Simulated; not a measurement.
# OsCa2H2, PBE: a self-consistent calculation at fixed positions

Program: an electronic-structure code (development build), plane waves with its own PAW datasets. The cell is a known structure type with other elements put in, at an estimated volume. It was generated, and needn't be a real material.

## Input

Lengths are in Å, energies in eV and positions fractional. Keys for the starting density, mixing and convergence are left out.

```yaml
crystal:
  lattice:
    - [0.0, 3.629118, 0.0]
    - [3.629118, 0.0, 0.0]
    - [1.814559, 1.814559, -6.194654]
  atoms:
    - { symbol: Os, position: [0.0, 0.0, 0.0] }
    - { symbol: Ca, position: [0.34681, 0.34681, 0.30638] }
    - { symbol: Ca, position: [0.65319, 0.65319, 0.69362] }
    - { symbol: H, position: [0.14331, 0.14331, 0.71338] }
    - { symbol: H, position: [0.85669, 0.85669, 0.28662] }
kpoints:
  mp_grid: { grid: [5, 5, 3], shift: [0.5, 0.5, 0.5] }
magnetization:
  spin_polarized: false
scf:
  occupations: { method: fermi_dirac, width: 0.0599 }
  lower_state_search: "off"
hamiltonian:
  pseudopotentials: { kind: paw }
  xc: pbe
basis:
  ecutwfc: 420
```

## Result

- Free energy: -15049.8807 eV per cell, -3009.9761 eV per atom (its zero depends on the PAW datasets)
- Energy extrapolated to zero smearing: -15049.8629 eV per cell
- Valence electrons: 38
- k-points at the start of the run: 24
- Spin: not polarised

Electrons near each atom are the smooth valence density's integral over a sphere (radii in Å: Os 1.40, Ca 1.40, H 0.66). The spheres may overlap, only waves up to 11 Å⁻¹ are summed, and the values aren't ionic charges.

| Atom | Electrons |
|---|---|
| Os 1 | 14.64 |
| Ca 2 | 8.51 |
| Ca 3 | 8.51 |
| H 4 | 0.68 |
| H 5 | 0.68 |

Long-wave Fourier components of the smooth valence density, as its integral over the cell times exp(-iG·r), in electrons:

| h k l | d, Å | Re | Im |
|---|---|---|---|
| 0 0 1 | 6.195 | 7.92 | 0.00 |
| 0 1 0 | 3.483 | 4.14 | 0.00 |
| 0 1 1 | 3.483 | 4.14 | 0.00 |
| 1 0 0 | 3.483 | 4.14 | 0.00 |
| 1 0 1 | 3.483 | 4.14 | 0.00 |
| 0 0 2 | 3.097 | -0.82 | 0.00 |
| 0 1 2 | 2.726 | 16.9 | 0.00 |
| 0 1 -1 | 2.726 | 16.9 | 0.00 |
| 1 0 2 | 2.726 | 16.9 | 0.00 |
| 1 0 -1 | 2.726 | 16.9 | 0.00 |
| 1 1 1 | 2.566 | 18.5 | 0.00 |
| 1 -1 0 | 2.566 | 18.5 | 0.00 |
| 1 1 0 | 2.371 | 3.27 | 0.00 |
| 1 1 2 | 2.371 | 3.27 | 0.00 |

This state isn't known to be the ground state.
